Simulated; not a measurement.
# CsCl, r2SCAN: a self-consistent calculation at fixed positions

Program: an electronic-structure code (development build), plane waves with its own PAW datasets. The system is an isolated atom, molecule or cluster in a periodic box.

## Input

Lengths are in Å, energies in eV and positions fractional. Keys for the starting density, mixing and convergence are left out.

```yaml
crystal:
  lattice:
    - [11.560648, 0.0, 0.0]
    - [0.0, 10.225108, 0.0]
    - [0.0, 0.0, 8.918657]
  atoms:
    - { symbol: Cs, position: [0.497798, 0.760269, 0.287609] }
    - { symbol: Cl, position: [0.770705, 0.788823, 0.308882] }
kpoints:
  mp_grid: { grid: [1, 1, 1], shift: [0.0, 0.0, 0.0] }
magnetization:
  spin_polarized: false
scf:
  occupations: { method: gaussian, width: 0.2137 }
  lower_state_search: "off"
hamiltonian:
  pseudopotentials: { kind: paw }
  xc: r2scan
basis:
  ecutwfc: 500
```

## Result

- Free energy: -6772.0385 eV per cell, -3386.0192 eV per atom (its zero depends on the PAW datasets)
- Energy extrapolated to zero smearing: -6772.0385 eV per cell
- Valence electrons: 16
- k-points at the start of the run: 1
- Spin: not polarised

Electrons near each atom are the smooth valence density's integral over a sphere (radii in Å: Cs 1.40, Cl 1.28). The spheres may overlap, only waves up to 11 Å⁻¹ are summed, and the values aren't ionic charges.

| Atom | Electrons |
|---|---|
| Cs 1 | 6.67 |
| Cl 2 | 6.18 |

Long-wave Fourier components of the smooth valence density, as its integral over the cell times exp(-iG·r), in electrons:

| h k l | d, Å | Re | Im |
|---|---|---|---|
| 1 0 0 | 11.561 | -6.72 | 7.21 |
| 0 1 0 | 10.225 | 2.23 | 14.6 |
| 0 0 1 | 8.919 | -4.28 | -13.7 |
| 1 1 0 | 7.659 | -6.74 | -4.56 |
| 1 -1 0 | 7.659 | 6.24 | 7.83 |
| 1 0 1 | 7.061 | 7.39 | 3.51 |
| 1 0 -1 | 7.061 | -4.78 | -8.27 |
| 0 1 1 | 6.721 | 11.8 | -5.79 |
| 0 1 -1 | 6.721 | -13.2 | -1.99 |
| 1 1 1 | 5.811 | -1.86 | 6.38 |
| 1 1 -1 | 5.811 | 6.21 | -5.05 |
| 1 -1 1 | 5.811 | 4.69 | -7.01 |
| 1 -1 -1 | 5.811 | -8.93 | 3.53 |
| 2 0 0 | 5.780 | 0.15 | 1.76 |

This state isn't known to be the ground state.
